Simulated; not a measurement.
# U10Ge6, r2SCAN: a self-consistent calculation at fixed positions

Program: an electronic-structure code (development build), plane waves with its own PAW datasets. The cell matches entry 1538684 of the Crystallography Open Database, at 1.000 times its volume per atom.

## Input

Lengths are in Å, energies in eV and positions fractional. Keys for the starting density, mixing and convergence are left out.

```yaml
crystal:
  lattice:
    - [8.577, 0.0, 0.0]
    - [-4.2885, 7.4279, 0.0]
    - [0.0, 0.0, 5.79]
  atoms:
    - { symbol: U, position: [0.24, 0.0, 0.25] }
    - { symbol: U, position: [0.24, 0.24, 0.75] }
    - { symbol: U, position: [0.0, 0.24, 0.25] }
    - { symbol: U, position: [0.76, 0.0, 0.75] }
    - { symbol: U, position: [0.76, 0.76, 0.25] }
    - { symbol: U, position: [0.0, 0.76, 0.75] }
    - { symbol: U, position: [0.3333, 0.6667, 0.0] }
    - { symbol: U, position: [0.6666, 0.3333, 0.5] }
    - { symbol: U, position: [0.6667, 0.3333, 0.0] }
    - { symbol: U, position: [0.3334, 0.6667, 0.5] }
    - { symbol: Ge, position: [0.62, 0.0, 0.25] }
    - { symbol: Ge, position: [0.62, 0.62, 0.75] }
    - { symbol: Ge, position: [0.0, 0.62, 0.25] }
    - { symbol: Ge, position: [0.38, 0.0, 0.75] }
    - { symbol: Ge, position: [0.38, 0.38, 0.25] }
    - { symbol: Ge, position: [0.0, 0.38, 0.75] }
kpoints:
  mp_grid: { grid: [3, 3, 3], shift: [0.0, 0.0, 0.5] }
magnetization:
  spin_polarized: false
scf:
  occupations: { method: gaussian, width: 0.0114 }
hamiltonian:
  pseudopotentials: { kind: paw }
  xc: r2scan
basis:
  ecutwfc: 500
```

## Result

- Free energy: -166806.0174 eV per cell, -10425.3761 eV per atom (its zero depends on the PAW datasets)
- Energy extrapolated to zero smearing: -166806.0162 eV per cell
- Valence electrons: 224
- k-points at the start of the run: 14 (the crystal's symmetry wasn't imposed)
- Spin: not polarised

Electrons near each atom are the smooth valence density's integral over a sphere (radii in Å: U 1.40, Ge 1.40). The spheres may overlap, only waves up to 11 Å⁻¹ are summed, and the values aren't ionic charges.

| Atom | Electrons |
|---|---|
| U 1 | 10.88 |
| U 2 | 10.88 |
| U 3 | 10.88 |
| U 4 | 10.88 |
| U 5 | 10.88 |
| U 6 | 10.88 |
| U 7 | 11.07 |
| U 8 | 11.07 |
| U 9 | 11.07 |
| U 10 | 11.07 |
| Ge 11 | 13.18 |
| Ge 12 | 13.18 |
| Ge 13 | 13.18 |
| Ge 14 | 13.18 |
| Ge 15 | 13.18 |
| Ge 16 | 13.18 |

Long-wave Fourier components of the smooth valence density, as the integral over the cell of the density times exp(-iG·r), in electrons:

| h k l | d, Å | Re | Im |
|---|---|---|---|
| 0 1 0 | 7.428 | -9.05 | 0.00 |
| 1 0 0 | 7.428 | -9.06 | 0.00 |
| 1 -1 0 | 7.428 | -9.06 | 0.00 |
| 0 1 1 | 4.566 | 0.00 | 0.02 |
| 0 1 -1 | 4.566 | 0.00 | -0.02 |
| 1 0 1 | 4.566 | 0.01 | 0.02 |
| 1 0 -1 | 4.566 | 0.01 | -0.02 |
| 1 -1 1 | 4.566 | -0.01 | 0.02 |
| 1 -1 -1 | 4.566 | -0.01 | -0.02 |
| 1 1 0 | 4.288 | -12.3 | 0.01 |
| 1 -2 0 | 4.288 | -12.3 | 0.01 |
| 2 -1 0 | 4.288 | -12.3 | -0.01 |
| 0 2 0 | 3.714 | -5.11 | 0.00 |
| 2 0 0 | 3.714 | -5.09 | 0.00 |

This state isn't known to be the ground state.
